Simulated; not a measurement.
# S2YH4, PBE: a self-consistent calculation at fixed positions

Program: an electronic-structure code (development build), plane waves with its own PAW datasets. The cell is a known structure type with other elements put in, then strained and with its atoms displaced. It was generated, and needn't be a real material.

## Input

Lengths are in Å, energies in eV and positions fractional. Keys for the starting density, mixing and convergence are left out.

```yaml
crystal:
  lattice:
    - [0.011387, 3.951499, 0.045367]
    - [3.929441, 0.011387, 0.026872]
    - [1.926106, 1.906638, -6.494895]
  atoms:
    - { symbol: S, position: [0.33508, 0.360858, 0.302268] }
    - { symbol: S, position: [0.666198, 0.644722, 0.707] }
    - { symbol: "Y", position: [0.962478, 0.989022, 0.0221] }
    - { symbol: H, position: [0.201281, 0.187932, 0.678834] }
    - { symbol: H, position: [0.871791, 0.804301, 0.320043] }
    - { symbol: H, position: [0.973785, 0.483551, 0.031704] }
    - { symbol: H, position: [0.507373, 0.029117, 0.014457] }
kpoints:
  mp_grid: { grid: [5, 5, 3], shift: [0.0, 0.5, 0.0] }
magnetization:
  spin_polarized: false
scf:
  occupations: { method: gaussian, width: 0.0257 }
  lower_state_search: "off"
hamiltonian:
  pseudopotentials: { kind: paw }
  xc: pbe
basis:
  ecutwfc: 420
```

## Result

- Free energy: -5711.8811 eV per cell, -815.9830 eV per atom (its zero depends on the PAW datasets)
- Energy extrapolated to zero smearing: -5711.8805 eV per cell
- Valence electrons: 27
- k-points at the start of the run: 38
- Spin: not polarised

Electrons near each atom are the smooth valence density's integral over a sphere (radii in Å: S 1.32, Y 1.40, H 0.66). The spheres may overlap, only waves up to 11 Å⁻¹ are summed, and the values aren't ionic charges.

| Atom | Electrons |
|---|---|
| S 1 | 4.86 |
| S 2 | 4.84 |
| Y 3 | 9.02 |
| H 4 | 0.46 |
| H 5 | 0.53 |
| H 6 | 0.66 |
| H 7 | 0.67 |

Long-wave Fourier components of the smooth valence density, as its integral over the cell times exp(-iG·r), in electrons:

| h k l | d, Å | Re | Im |
|---|---|---|---|
| 0 0 1 | 6.529 | 6.99 | -1.44 |
| 1 0 0 | 3.806 | 3.54 | 1.60 |
| 0 1 0 | 3.777 | 2.61 | 0.37 |
| 1 0 1 | 3.758 | 2.55 | 0.65 |
| 0 1 1 | 3.748 | 3.58 | -0.42 |
| 0 0 2 | 3.265 | 1.30 | -1.72 |
| 1 0 -1 | 2.959 | 8.34 | 2.55 |
| 0 1 -1 | 2.937 | 8.27 | 0.82 |
| 0 1 2 | 2.897 | 8.29 | -1.50 |
| 1 0 2 | 2.893 | 8.09 | -0.23 |
| 1 1 1 | 2.794 | 8.86 | 0.53 |
| 1 -1 0 | 2.778 | 8.72 | 0.41 |
| 1 1 0 | 2.593 | 1.04 | 1.45 |
| 1 -1 -1 | 2.562 | 1.13 | 1.07 |

This state isn't known to be the ground state.
